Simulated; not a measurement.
# AuCu2, r2SCAN: a self-consistent calculation at fixed positions

Program: an electronic-structure code (development build), plane waves with its own PAW datasets. The cell is a known structure type with other elements put in, then strained and with its atoms displaced. It was generated, and needn't be a real material.

## Input

Lengths are in Å, energies in eV and positions fractional. Keys for the starting density, mixing and convergence are left out.

```yaml
crystal:
  lattice:
    - [-0.007356, 2.799312, 0.00096]
    - [2.787446, -0.007356, 0.006269]
    - [1.377941, 1.394124, -5.378052]
  atoms:
    - { symbol: Au, position: [0.988698, 0.992783, 0.993634] }
    - { symbol: Cu, position: [0.434432, 0.305819, 0.277234] }
    - { symbol: Cu, position: [0.670986, 0.622767, 0.688414] }
kpoints:
  mp_grid: { grid: [7, 7, 4], shift: [0.0, 0.0, 0.0] }
magnetization:
  spin_polarized: false
scf:
  occupations: { method: fermi_dirac }
  lower_state_search: "off"
hamiltonian:
  pseudopotentials: { kind: paw }
  xc: r2scan
basis:
  ecutwfc: 500
```

## Result

- Free energy: -26424.9651 eV per cell, -8808.3217 eV per atom (its zero depends on the PAW datasets)
- Energy extrapolated to zero smearing: -26424.9554 eV per cell
- Valence electrons: 57
- k-points at the start of the run: 99
- Spin: not polarised

Electrons near each atom are the smooth valence density's integral over a sphere (radii in Å: Au 1.40, Cu 1.40). The spheres may overlap, only waves up to 11 Å⁻¹ are summed, and the values aren't ionic charges.

| Atom | Electrons |
|---|---|
| Au 1 | 18.32 |
| Cu 2 | 18.74 |
| Cu 3 | 18.53 |

Long-wave Fourier components of the smooth valence density, as its integral over the cell times exp(-iG·r), in electrons:

| h k l | d, Å | Re | Im |
|---|---|---|---|
| 0 0 1 | 5.382 | 6.65 | -0.38 |
| 1 0 0 | 2.710 | -8.74 | 7.43 |
| 1 0 1 | 2.709 | -1.56 | 3.95 |
| 0 1 0 | 2.701 | -4.12 | -2.88 |
| 0 1 1 | 2.695 | -6.67 | -5.05 |
| 0 0 2 | 2.691 | -12.5 | -4.20 |
| 1 0 -1 | 2.208 | 27.1 | -8.63 |
| 1 0 2 | 2.206 | 32.0 | -1.54 |
| 0 1 -1 | 2.206 | 31.5 | 2.77 |
| 0 1 2 | 2.196 | 28.1 | 10.4 |
| 1 -1 0 | 1.980 | 25.5 | -11.4 |
| 1 1 1 | 1.970 | 29.2 | 1.09 |
| 1 -1 1 | 1.860 | -3.66 | 5.14 |
| 1 -1 -1 | 1.857 | 5.73 | 0.25 |

This state isn't known to be the ground state.
